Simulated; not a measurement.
# Ag2Fe2S4, r2SCAN: a self-consistent calculation at fixed positions

Program: an electronic-structure code (development build), plane waves with its own PAW datasets. The cell matches entry 9004979 of the Crystallography Open Database, at 1.037 times its volume per atom.

## Input

Lengths are in Å, energies in eV and positions fractional. Keys for the starting density, mixing and convergence are left out.

```yaml
crystal:
  lattice:
    - [-2.75192829, 2.75192829, 5.49054513]
    - [2.75192829, -2.75192829, 5.49054513]
    - [2.75192829, 2.75192829, -5.49054513]
  atoms:
    - { symbol: Ag, position: [0.0, 0.0, 0.0] }
    - { symbol: Ag, position: [0.75, 0.25, 0.5] }
    - { symbol: Fe, position: [0.5, 0.5, 0.0] }
    - { symbol: Fe, position: [0.25, 0.75, 0.5] }
    - { symbol: S, position: [0.375, 0.4107, 0.5357] }
    - { symbol: S, position: [0.5893, 0.125, 0.9643] }
    - { symbol: S, position: [0.875, 0.8393, 0.4643] }
    - { symbol: S, position: [0.1607, 0.625, 0.0357] }
kpoints:
  mp_grid: { grid: [4, 4, 5], shift: [0.0, 0.0, 0.0] }
magnetization:
  spin_polarized: true
scf:
  occupations: { method: fermi_dirac, width: 0.1345 }
hamiltonian:
  pseudopotentials: { kind: paw }
  xc: r2scan
basis:
  ecutwfc: 500
```

## Result

- Free energy: -27806.3965 eV per cell, -3475.7996 eV per atom (its zero depends on the PAW datasets)
- Energy extrapolated to zero smearing: -27806.3771 eV per cell
- Valence electrons: 94
- k-points at the start of the run: 42 (the crystal's symmetry wasn't imposed)
- Spin: collinear
- Total spin moment of the cell: about 0.0 μB

Electrons near each atom are the smooth valence density's integral over a sphere (radii in Å: Ag 1.40, Fe 1.40, S 1.32). The spheres may overlap, only waves up to 11 Å⁻¹ are summed, and the values aren't ionic charges. The spin moments are the program's own, from other spheres that don't overlap.

| Atom | Electrons | Spin moment, μB |
|---|---|---|
| Ag 1 | 18.10 | 0.00 |
| Ag 2 | 18.10 | 0.00 |
| Fe 3 | 15.53 | -3.44 |
| Fe 4 | 15.53 | 3.44 |
| S 5 | 5.48 | 0.00 |
| S 6 | 5.48 | 0.00 |
| S 7 | 5.48 | 0.00 |
| S 8 | 5.48 | 0.00 |

Long-wave Fourier components of the smooth valence density, as its integral over the cell times exp(-iG·r), in electrons:

| h k l | d, Å | Re | Im |
|---|---|---|---|
| 0 1 0 | 4.920 | 0.96 | -0.96 |
| 0 1 -1 | 4.920 | 0.96 | 0.96 |
| 1 0 0 | 4.920 | 0.96 | 0.96 |
| 1 0 -1 | 4.920 | 0.96 | -0.96 |
| 0 2 -1 | 3.175 | 49.4 | -11.2 |
| 1 1 0 | 3.175 | 49.4 | 11.2 |
| 1 1 -2 | 3.175 | 49.4 | 11.2 |
| 2 0 -1 | 3.175 | 49.4 | -11.2 |
| 1 2 -2 | 3.048 | 2.32 | -2.32 |
| 1 2 -1 | 3.048 | 2.32 | 2.32 |
| 2 1 -2 | 3.048 | 2.32 | 2.32 |
| 2 1 -1 | 3.048 | 2.32 | -2.32 |
| 1 -1 1 | 2.752 | 36.7 | 0.00 |
| 1 -1 -1 | 2.752 | 36.7 | 0.00 |

This state isn't known to be the ground state.
